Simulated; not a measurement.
# YHg, PBE: a self-consistent calculation at fixed positions

Program: an electronic-structure code (development build), plane waves with its own PAW datasets. The cell is a known structure type with other elements put in, then strained and with its atoms displaced. It was generated, and needn't be a real material.

## Input

Lengths are in Å, energies in eV and positions fractional. Keys for the starting density, mixing and convergence are left out.

```yaml
crystal:
  lattice:
    - [3.784666, -0.002984, -0.002878]
    - [-0.002984, 3.782, -0.001004]
    - [-0.002878, -0.001004, 3.784044]
  atoms:
    - { symbol: "Y", position: [0.041272, 0.062123, 0.994832] }
    - { symbol: Hg, position: [0.428734, 0.472043, 0.545257] }
kpoints:
  mp_grid: { grid: [5, 5, 5], shift: [0.5, 0.5, 0.0] }
magnetization:
  spin_polarized: false
scf:
  occupations: { method: gaussian, width: 0.2108 }
  lower_state_search: "off"
hamiltonian:
  pseudopotentials: { kind: paw }
  xc: pbe
basis:
  ecutwfc: 420
```

## Result

- Free energy: -17662.8005 eV per cell, -8831.4002 eV per atom (its zero depends on the PAW datasets)
- Energy extrapolated to zero smearing: -17662.7806 eV per cell
- Valence electrons: 31
- k-points at the start of the run: 63
- Spin: not polarised

Electrons near each atom are the smooth valence density's integral over a sphere (radii in Å: Y 1.40, Hg 1.40). The spheres may overlap, only waves up to 11 Å⁻¹ are summed, and the values aren't ionic charges.

| Atom | Electrons |
|---|---|
| Y 1 | 8.84 |
| Hg 2 | 18.70 |

Long-wave Fourier components of the smooth valence density, as its integral over the cell times exp(-iG·r), in electrons:

| h k l | d, Å | Re | Im |
|---|---|---|---|
| 1 0 0 | 3.785 | -6.95 | -8.10 |
| 0 0 1 | 3.784 | -7.59 | 4.37 |
| 0 1 0 | 3.782 | -8.45 | -5.10 |
| 1 0 -1 | 2.678 | 12.6 | 6.21 |
| 1 -1 0 | 2.677 | 15.3 | 3.60 |
| 0 1 -1 | 2.676 | 14.1 | 3.14 |
| 0 1 1 | 2.674 | 15.3 | -2.79 |
| 1 0 1 | 2.674 | 15.4 | 0.81 |
| 1 1 0 | 2.673 | 12.6 | 3.84 |
| 1 -1 -1 | 2.186 | -4.01 | -4.29 |
| 1 -1 1 | 2.185 | -5.36 | 0.67 |
| 1 1 -1 | 2.185 | -2.66 | -9.06 |
| 1 1 1 | 2.182 | -5.42 | -4.90 |
| 2 0 0 | 1.892 | 6.56 | 4.24 |

This state isn't known to be the ground state.
